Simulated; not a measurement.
# InSb, r2SCAN: a self-consistent calculation at fixed positions

Program: an electronic-structure code (development build), plane waves with its own PAW datasets. The cell is a slab in vacuum. It was generated, and needn't be a real material.

## Input

Lengths are in Å, energies in eV and positions fractional. Keys for the starting density, mixing and convergence are left out.

```yaml
crystal:
  lattice:
    - [5.734763, 0.0, 0.0]
    - [-0.021971, -3.19654, 0.0]
    - [0.0, 0.0, 9.955546]
  atoms:
    - { symbol: In, position: [0.010191, 0.08162, 0.150595] }
    - { symbol: Sb, position: [0.512235, 0.281449, 0.142262] }
kpoints:
  mp_grid: { grid: [3, 6, 1], shift: [0.0, 0.5, 0.0] }
magnetization:
  spin_polarized: false
scf:
  occupations: { method: fermi_dirac }
  lower_state_search: "off"
hamiltonian:
  pseudopotentials: { kind: paw }
  xc: r2scan
basis:
  ecutwfc: 500
```

## Result

- Free energy: -12109.6021 eV per cell, -6054.8011 eV per atom (its zero depends on the PAW datasets)
- Energy extrapolated to zero smearing: -12109.5552 eV per cell
- Valence electrons: 28
- k-points at the start of the run: 9
- Spin: not polarised

Electrons near each atom are the smooth valence density's integral over a sphere (radii in Å: In 1.40, Sb 1.40). The spheres may overlap, only waves up to 11 Å⁻¹ are summed, and the values aren't ionic charges.

| Atom | Electrons |
|---|---|
| In 1 | 11.35 |
| Sb 2 | 12.97 |

Long-wave Fourier components of the smooth valence density, as its integral over the cell times exp(-iG·r), in electrons:

| h k l | d, Å | Re | Im |
|---|---|---|---|
| 0 0 1 | 9.956 | 16.0 | -20.9 |
| 1 0 0 | 5.735 | -1.90 | 0.29 |
| 0 0 2 | 4.978 | -5.87 | -21.6 |
| 1 0 1 | 4.969 | -1.32 | 1.22 |
| 1 0 -1 | 4.969 | -1.69 | -0.83 |
| 1 0 2 | 3.759 | -0.38 | 1.61 |
| 1 0 -2 | 3.759 | -0.84 | -1.58 |
| 0 0 3 | 3.318 | -16.5 | -6.73 |
| 0 1 0 | 3.196 | 5.03 | -12.9 |
| 0 1 1 | 3.043 | -7.04 | -11.6 |
| 0 1 -1 | 3.043 | 12.6 | -3.65 |
| 1 0 3 | 2.872 | 0.71 | 1.44 |
| 1 0 -3 | 2.872 | 0.41 | -1.70 |
| 2 0 0 | 2.867 | 15.4 | -2.21 |

This state isn't known to be the ground state.
